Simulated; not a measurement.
# SrLi2TbBi2, a composed functional: a self-consistent calculation at fixed positions

Program: an electronic-structure code (development build), plane waves with its own PAW datasets. The cell is a crystal's, with a point defect. It was generated, and needn't be a real material.

## Input

Lengths are in Å, energies in eV and positions fractional. Keys for the starting density, mixing and convergence are left out.

```yaml
crystal:
  lattice:
    - [4.782008, -0.020962, -0.029463]
    - [-2.409157, 4.227295, 0.093416]
    - [-0.046644, 0.143843, 7.476871]
  atoms:
    - { symbol: Sr, position: [0.297266, 0.646481, 0.6739] }
    - { symbol: Li, position: [0.670042, 0.336021, 0.351458] }
    - { symbol: Li, position: [0.996585, 0.95974, 0.497962] }
    - { symbol: Tb, position: [0.997505, 0.992807, 0.98418] }
    - { symbol: Bi, position: [0.317983, 0.660759, 0.244824] }
    - { symbol: Bi, position: [0.688295, 0.338432, 0.752349] }
kpoints:
  mp_grid: { grid: [4, 4, 3], shift: [0.5, 0.0, 0.5] }
magnetization:
  spin_polarized: false
scf:
  occupations: { method: fermi_dirac }
  lower_state_search: "off"
hamiltonian:
  pseudopotentials: { kind: paw }
  xc: { exchange: rpbe, correlation: pbe }
basis:
  ecutwfc: 420
```

## Result

- Free energy: -38737.5126 eV per cell, -6456.2521 eV per atom (its zero depends on the PAW datasets)
- Energy extrapolated to zero smearing: -38737.0674 eV per cell
- Valence electrons: 65
- k-points at the start of the run: 24
- Spin: not polarised

Electrons near each atom are the smooth valence density's integral over a sphere (radii in Å: Sr 1.40, Li 1.40, Tb 1.40, Bi 1.40). The spheres may overlap, only waves up to 11 Å⁻¹ are summed, and the values aren't ionic charges.

| Atom | Electrons |
|---|---|
| Sr 1 | 8.40 |
| Li 2 | 2.67 |
| Li 3 | 2.55 |
| Tb 4 | 16.85 |
| Bi 5 | 12.99 |
| Bi 6 | 13.24 |

Long-wave Fourier components of the smooth valence density, as its integral over the cell times exp(-iG·r), in electrons:

| h k l | d, Å | Re | Im |
|---|---|---|---|
| 0 0 1 | 7.473 | 9.53 | 7.10 |
| 0 1 0 | 4.214 | 0.07 | 4.38 |
| 1 -1 0 | 4.174 | -0.54 | 2.61 |
| 1 0 0 | 4.144 | 5.12 | -3.70 |
| 0 0 2 | 3.736 | -8.33 | -0.37 |
| 0 1 1 | 3.732 | 24.4 | -1.72 |
| 1 -1 -1 | 3.690 | 2.85 | 0.31 |
| 1 0 1 | 3.637 | 1.05 | 2.41 |
| 0 1 -1 | 3.613 | 2.46 | 0.05 |
| 1 0 -1 | 3.612 | 23.5 | 0.41 |
| 1 -1 1 | 3.599 | 23.2 | -1.95 |
| 0 1 2 | 2.850 | 27.2 | 3.18 |
| 1 -1 -2 | 2.825 | 17.7 | -6.05 |
| 1 0 2 | 2.786 | 13.8 | 4.51 |

This state isn't known to be the ground state.
